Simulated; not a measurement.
# As6Mo8, a composed functional: a self-consistent calculation at fixed positions

Program: an electronic-structure code (development build), plane waves with its own PAW datasets. The cell is a known structure type with other elements put in, then strained and with its atoms displaced. It was generated, and needn't be a real material.

## Input

Lengths are in Å, energies in eV and positions fractional. Keys for the starting density, mixing and convergence are left out.

```yaml
crystal:
  lattice:
    - [0.009122, 3.431149, -0.004592]
    - [6.934005, -1.697124, -0.025194]
    - [1.740329, 0.016813, -9.164236]
  atoms:
    - { symbol: As, position: [0.080676, 0.139271, 0.734534] }
    - { symbol: As, position: [0.936068, 0.859494, 0.260936] }
    - { symbol: Mo, position: [0.02504, 0.993103, 0.005876] }
    - { symbol: As, position: [0.829502, 0.637788, 0.662046] }
    - { symbol: As, position: [0.171735, 0.359452, 0.342158] }
    - { symbol: Mo, position: [0.021949, 0.001596, 0.496067] }
    - { symbol: Mo, position: [0.412761, 0.872696, 0.726555] }
    - { symbol: Mo, position: [0.569971, 0.108519, 0.27449] }
    - { symbol: Mo, position: [0.247808, 0.456759, 0.812527] }
    - { symbol: Mo, position: [0.774439, 0.557144, 0.180151] }
    - { symbol: As, position: [0.351335, 0.725316, 0.980489] }
    - { symbol: As, position: [0.645694, 0.296228, 0.01573] }
    - { symbol: Mo, position: [0.678372, 0.31623, 0.55061] }
    - { symbol: Mo, position: [0.354605, 0.673572, 0.444141] }
kpoints:
  mp_grid: { grid: [5, 3, 2], shift: [0.0, 0.5, 0.0] }
magnetization:
  spin_polarized: false
scf:
  occupations: { method: fermi_dirac }
  lower_state_search: "off"
hamiltonian:
  pseudopotentials: { kind: paw }
  xc:
    exchange: { pbe: { weight: 1.0, kappa: 0.76, mu: 0.2414 } }
    correlation: { pbe: { weight: 1.0, beta: 0.0363 } }
basis:
  ecutwfc: 420
```

## Result

- Free energy: -69109.6612 eV per cell, -4936.4044 eV per atom (its zero depends on the PAW datasets)
- Energy extrapolated to zero smearing: -69109.4671 eV per cell
- Valence electrons: 202
- k-points at the start of the run: 16
- Spin: not polarised

Electrons near each atom are the smooth valence density's integral over a sphere (radii in Å: As 1.40, Mo 1.40). The spheres may overlap, only waves up to 11 Å⁻¹ are summed, and the values aren't ionic charges.

| Atom | Electrons |
|---|---|
| As 1 | 14.79 |
| As 2 | 15.02 |
| Mo 3 | 12.82 |
| As 4 | 14.91 |
| As 5 | 14.82 |
| Mo 6 | 13.01 |
| Mo 7 | 13.09 |
| Mo 8 | 13.04 |
| Mo 9 | 12.98 |
| Mo 10 | 12.95 |
| As 11 | 14.57 |
| As 12 | 14.39 |
| Mo 13 | 12.85 |
| Mo 14 | 12.82 |

Long-wave Fourier components of the smooth valence density, as its integral over the cell times exp(-iG·r), in electrons:

| h k l | d, Å | Re | Im |
|---|---|---|---|
| 0 0 1 | 9.157 | -7.30 | -0.45 |
| 0 1 0 | 6.812 | 2.60 | 2.50 |
| 0 1 1 | 6.044 | -1.88 | 0.61 |
| 0 1 -1 | 5.026 | 1.47 | 4.10 |
| 0 0 2 | 4.579 | -7.54 | -0.08 |
| 0 1 2 | 4.187 | 4.28 | -2.15 |
| 0 1 -2 | 3.503 | -7.41 | -1.29 |
| 0 2 1 | 3.412 | 8.10 | 1.93 |
| 0 2 0 | 3.406 | -5.17 | 1.40 |
| 1 0 0 | 3.331 | 10.8 | -3.71 |
| 1 -1 0 | 3.324 | 8.57 | -3.87 |
| 1 0 1 | 3.181 | 5.05 | -1.37 |
| 1 -1 -1 | 3.169 | 1.12 | -2.75 |
| 1 0 -1 | 3.082 | -21.5 | 0.68 |

This state isn't known to be the ground state.
